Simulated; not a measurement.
# CaTl3, HSE06 with spin-orbit coupling: a self-consistent calculation at fixed positions

Program: an electronic-structure code (development build), plane waves with its own PAW datasets. The cell matches entry 5910146 of the Crystallography Open Database, at 1.004 times its volume per atom.

## Input

Lengths are in Å, energies in eV and positions fractional. Keys for the starting density, mixing and convergence are left out.

```yaml
crystal:
  lattice:
    - [4.799761, 0.0, 0.0]
    - [0.0, 4.799761, 0.0]
    - [0.0, 0.0, 4.799761]
  atoms:
    - { symbol: Ca, position: [0.0, 0.0, 0.0] }
    - { symbol: Tl, position: [0.0, 0.5, 0.5] }
    - { symbol: Tl, position: [0.5, 0.0, 0.5] }
    - { symbol: Tl, position: [0.5, 0.5, 0.0] }
kpoints:
  mp_grid: { grid: [2, 2, 2], shift: [0, 0, 0] }
magnetization:
  noncollinear: true
  spin_orbit: true
scf:
  occupations: { method: fermi_dirac }
hamiltonian:
  pseudopotentials: { kind: paw_fr }
  xc: hse06
basis:
  ecutwfc: 420
```

## Result

The hybrid ran on the mesh above. Its free energy and density were then corrected to a 4×4×4 mesh, by adding the change that a PBE run showed between the two meshes.

- Free energy: -36189.0898 eV per cell, -9047.2725 eV per atom (its zero depends on the PAW datasets)
- Valence electrons: 49
- k-points at the start of the run: 4
- Spin: spinor wavefunctions, with every site's spin moment under 0.01 μB

Electrons near each atom are the smooth valence density's integral over a sphere (radii in Å: Ca 1.40, Tl 1.40). The spheres may overlap, only waves up to 11 Å⁻¹ are summed, and the values aren't ionic charges.

| Atom | Electrons |
|---|---|
| Ca 1 | 8.36 |
| Tl 2 | 11.31 |
| Tl 3 | 11.31 |
| Tl 4 | 11.31 |

Long-wave Fourier components of the smooth valence density, as its integral over the cell times exp(-iG·r), in electrons:

| h k l | d, Å | Re | Im |
|---|---|---|---|
| 0 0 1 | 4.800 | -2.42 | 0.00 |
| 0 1 0 | 4.800 | -2.42 | 0.00 |
| 1 0 0 | 4.800 | -2.42 | 0.00 |
| 0 1 1 | 3.394 | -1.78 | 0.00 |
| 0 1 -1 | 3.394 | -1.78 | 0.00 |
| 1 0 1 | 3.394 | -1.78 | 0.00 |
| 1 0 -1 | 3.394 | -1.78 | 0.00 |
| 1 1 0 | 3.394 | -1.78 | 0.00 |
| 1 -1 0 | 3.394 | -1.78 | 0.00 |
| 1 1 1 | 2.771 | 24.0 | 0.00 |
| 1 1 -1 | 2.771 | 24.0 | 0.00 |
| 1 -1 1 | 2.771 | 24.0 | 0.00 |
| 1 -1 -1 | 2.771 | 24.0 | 0.00 |
| 0 0 2 | 2.400 | 20.1 | 0.00 |

This state isn't known to be the ground state.
